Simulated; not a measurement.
# Yb6S6, PBE: a self-consistent calculation at fixed positions

Program: an electronic-structure code (development build), plane waves with its own PAW datasets. The cell is a slab in vacuum. It was generated, and needn't be a real material.

## Input

Lengths are in Å, energies in eV and positions fractional. Keys for the starting density, mixing and convergence are left out.

```yaml
crystal:
  lattice:
    - [4.007114, 0.0, 0.0]
    - [-1.848725, 3.498905, 0.0]
    - [0.0, 0.0, 28.099832]
  atoms:
    - { symbol: Yb, position: [0.605975, 0.416888, 0.028856] }
    - { symbol: Yb, position: [0.934958, 0.110555, 0.144458] }
    - { symbol: Yb, position: [0.29617, 0.741406, 0.264183] }
    - { symbol: Yb, position: [0.608661, 0.398302, 0.385898] }
    - { symbol: Yb, position: [0.961198, 0.089673, 0.506405] }
    - { symbol: Yb, position: [0.343824, 0.733147, 0.619094] }
    - { symbol: S, position: [0.270737, 0.742859, 0.089771] }
    - { symbol: S, position: [0.603372, 0.426037, 0.206105] }
    - { symbol: S, position: [0.952053, 0.058001, 0.321295] }
    - { symbol: S, position: [0.315916, 0.728874, 0.441109] }
    - { symbol: S, position: [0.661126, 0.45061, 0.55785] }
    - { symbol: S, position: [0.990695, 0.064848, 0.670899] }
kpoints:
  mp_grid: { grid: [5, 5, 1], shift: [0.5, 0.0, 0.0] }
magnetization:
  spin_polarized: false
scf:
  occupations: { method: fermi_dirac }
  lower_state_search: "off"
hamiltonian:
  pseudopotentials: { kind: paw }
  xc: pbe
basis:
  ecutwfc: 420
```

## Result

- Free energy: -88204.5185 eV per cell, -7350.3765 eV per atom (its zero depends on the PAW datasets)
- Energy extrapolated to zero smearing: -88204.2276 eV per cell
- Valence electrons: 180
- k-points at the start of the run: 13
- Spin: not polarised

Electrons near each atom are the smooth valence density's integral over a sphere (radii in Å: Yb 1.40, S 1.32). The spheres may overlap, only waves up to 11 Å⁻¹ are summed, and the values aren't ionic charges.

| Atom | Electrons |
|---|---|
| Yb 1 | 21.97 |
| Yb 2 | 22.06 |
| Yb 3 | 22.05 |
| Yb 4 | 22.04 |
| Yb 5 | 22.06 |
| Yb 6 | 21.99 |
| S 7 | 5.42 |
| S 8 | 5.41 |
| S 9 | 5.39 |
| S 10 | 5.41 |
| S 11 | 5.47 |
| S 12 | 5.24 |

Long-wave Fourier components of the smooth valence density, as its integral over the cell times exp(-iG·r), in electrons:

| h k l | d, Å | Re | Im |
|---|---|---|---|
| 0 0 1 | 28.100 | -33.1 | -54.4 |
| 0 0 2 | 14.050 | 20.7 | -37.5 |
| 0 0 3 | 9.367 | 9.94 | 1.29 |
| 0 0 4 | 7.025 | -6.69 | -12.4 |
| 0 0 5 | 5.620 | 11.8 | -16.7 |
| 0 0 6 | 4.683 | 11.7 | 1.47 |
| 0 0 7 | 4.014 | 1.04 | 4.19 |
| 1 0 0 | 3.543 | -8.86 | 1.47 |
| 1 0 1 | 3.515 | 2.61 | 12.7 |
| 1 0 -1 | 3.515 | -10.6 | 11.6 |
| 0 0 8 | 3.513 | 60.5 | -49.5 |
| 0 1 0 | 3.499 | -4.38 | -3.34 |
| 0 1 1 | 3.472 | -19.3 | -7.76 |
| 0 1 -1 | 3.472 | -0.37 | -14.8 |

This state isn't known to be the ground state.
